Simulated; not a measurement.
# Cd6Lu2, r2SCAN: a self-consistent calculation at fixed positions

Program: an electronic-structure code (development build), plane waves with its own PAW datasets. The cell matches entry 1524111 of the Crystallography Open Database, at 1.037 times its volume per atom.

## Input

Lengths are in Å, energies in eV and positions fractional. Keys for the starting density, mixing and convergence are left out.

```yaml
crystal:
  lattice:
    - [3.61384474, 5.32308195, 0.0]
    - [3.61384474, -5.32308195, 0.0]
    - [0.0, 0.0, -4.82959475]
  atoms:
    - { symbol: Cd, position: [0.3079, 0.1179, 0.75] }
    - { symbol: Cd, position: [0.6921, 0.8821, 0.25] }
    - { symbol: Cd, position: [0.1179, 0.3079, 0.25] }
    - { symbol: Cd, position: [0.8821, 0.6921, 0.75] }
    - { symbol: Lu, position: [0.3679, 0.6321, 0.75] }
    - { symbol: Lu, position: [0.6321, 0.3679, 0.25] }
    - { symbol: Cd, position: [0.8249, 0.1751, 0.75] }
    - { symbol: Cd, position: [0.1751, 0.8249, 0.25] }
kpoints:
  mp_grid: { grid: [3, 3, 4], shift: [0.5, 0.5, 0.5] }
magnetization:
  spin_polarized: false
scf:
  occupations: { method: fermi_dirac }
  lower_state_search: "off"
hamiltonian:
  pseudopotentials: { kind: paw }
  xc: r2scan
basis:
  ecutwfc: 500
```

## Result

- Free energy: -79098.4161 eV per cell, -9887.3020 eV per atom (its zero depends on the PAW datasets)
- Energy extrapolated to zero smearing: -79098.3230 eV per cell
- Valence electrons: 170
- k-points at the start of the run: 8
- Spin: not polarised

Electrons near each atom are the smooth valence density's integral over a sphere (radii in Å: Cd 1.40, Lu 1.40). The spheres may overlap, only waves up to 11 Å⁻¹ are summed, and the values aren't ionic charges.

| Atom | Electrons |
|---|---|
| Cd 1 | 18.80 |
| Cd 2 | 18.80 |
| Cd 3 | 18.80 |
| Cd 4 | 18.80 |
| Lu 5 | 22.74 |
| Lu 6 | 22.74 |
| Cd 7 | 18.78 |
| Cd 8 | 18.78 |

Long-wave Fourier components of the smooth valence density, as its integral over the cell times exp(-iG·r), in electrons:

| h k l | d, Å | Re | Im |
|---|---|---|---|
| 0 1 0 | 5.980 | -0.19 | 0.00 |
| 1 0 0 | 5.980 | -0.19 | 0.00 |
| 1 -1 0 | 5.323 | 1.27 | 0.00 |
| 0 1 1 | 3.757 | -8.91 | 0.00 |
| 0 1 -1 | 3.757 | 8.91 | 0.00 |
| 1 0 1 | 3.757 | 8.91 | 0.00 |
| 1 0 -1 | 3.757 | -8.91 | 0.00 |
| 1 1 0 | 3.614 | 14.0 | 0.00 |
| 1 -1 1 | 3.577 | -5.78 | 0.00 |
| 1 -1 -1 | 3.577 | 5.78 | 0.00 |
| 1 -2 0 | 3.186 | -2.48 | 0.00 |
| 2 -1 0 | 3.186 | -2.48 | 0.00 |
| 0 2 0 | 2.990 | -36.6 | 0.00 |
| 2 0 0 | 2.990 | -36.6 | 0.00 |

This state isn't known to be the ground state.
